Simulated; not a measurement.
# Zn6Lu2Sb3, a composed functional +U: a self-consistent calculation at fixed positions

Program: an electronic-structure code (development build), plane waves with its own PAW datasets. The cell is a known structure type with other elements put in, at an estimated volume. It was generated, and needn't be a real material.

## Input

Lengths are in Å, energies in eV and positions fractional. Keys for the starting density, mixing and convergence are left out.

```yaml
crystal:
  lattice:
    - [7.896058, 0.0, 0.0]
    - [-3.948029, 6.838188, 0.0]
    - [0.0, 0.0, 4.219715]
  atoms:
    - { symbol: Zn, position: [0.1897, 0.0, 0.0] }
    - { symbol: Zn, position: [0.8103, 0.8103, 0.0] }
    - { symbol: Zn, position: [0.0, 0.1897, 0.0] }
    - { symbol: Lu, position: [0.3333, 0.6667, 0.0] }
    - { symbol: Lu, position: [0.6667, 0.3333, 0.0] }
    - { symbol: Sb, position: [0.3827, 0.0, 0.5] }
    - { symbol: Sb, position: [0.6173, 0.6173, 0.5] }
    - { symbol: Sb, position: [0.0, 0.3827, 0.5] }
    - { symbol: Zn, position: [0.7112, 0.0, 0.5] }
    - { symbol: Zn, position: [0.2888, 0.2888, 0.5] }
    - { symbol: Zn, position: [0.0, 0.7112, 0.5] }
kpoints:
  mp_grid: { grid: [3, 3, 4], shift: [0.0, 0.0, 0.5] }
magnetization:
  spin_polarized: false
scf:
  occupations: { method: fermi_dirac, width: 0.0296 }
  lower_state_search: "off"
hamiltonian:
  pseudopotentials: { kind: paw }
  xc: { exchange: b88, correlation: pbe }
  hubbard:
    projectors: all-electron-ortho-atomic
    sites: [{ species: Lu, l: f, u_eff: 5.92 }]
basis:
  ecutwfc: 420
```

## Result

- Free energy: -69019.3985 eV per cell, -6274.4908 eV per atom (its zero depends on the PAW datasets)
- Energy extrapolated to zero smearing: -69019.3891 eV per cell
- Valence electrons: 167
- k-points at the start of the run: 8
- Spin: not polarised

Electrons near each atom are the smooth valence density's integral over a sphere (radii in Å: Zn 1.40, Lu 1.40, Sb 1.40). The spheres may overlap, only waves up to 11 Å⁻¹ are summed, and the values aren't ionic charges.

| Atom | Electrons |
|---|---|
| Zn 1 | 11.39 |
| Zn 2 | 11.39 |
| Zn 3 | 11.39 |
| Lu 4 | 22.74 |
| Lu 5 | 22.74 |
| Sb 6 | 13.38 |
| Sb 7 | 13.39 |
| Sb 8 | 13.38 |
| Zn 9 | 11.25 |
| Zn 10 | 11.25 |
| Zn 11 | 11.25 |

Eigenvalues of the Hubbard occupation matrices (for one spin):

- Lu 4 4f: 1.00 1.00 1.00 1.00 1.00 1.00 1.00
- Lu 5 4f: 1.00 1.00 1.00 1.00 1.00 1.00 1.00

Long-wave Fourier components of the smooth valence density, as its integral over the cell times exp(-iG·r), in electrons:

| h k l | d, Å | Re | Im |
|---|---|---|---|
| 0 1 0 | 6.838 | -4.21 | 0.00 |
| 1 0 0 | 6.838 | -4.21 | 0.00 |
| 1 -1 0 | 6.838 | -4.24 | 0.00 |
| 0 0 1 | 4.220 | 6.63 | 0.00 |
| 1 1 0 | 3.948 | 11.3 | -13.2 |
| 1 -2 0 | 3.948 | 11.3 | -13.2 |
| 2 -1 0 | 3.948 | 11.3 | 13.2 |
| 0 1 1 | 3.591 | -2.53 | 0.00 |
| 0 1 -1 | 3.591 | -2.53 | 0.00 |
| 1 0 1 | 3.591 | -2.53 | 0.00 |
| 1 0 -1 | 3.591 | -2.53 | 0.00 |
| 1 -1 1 | 3.591 | -2.55 | 0.00 |
| 1 -1 -1 | 3.591 | -2.55 | 0.00 |
| 0 2 0 | 3.419 | -17.6 | 0.00 |

This state isn't known to be the ground state.
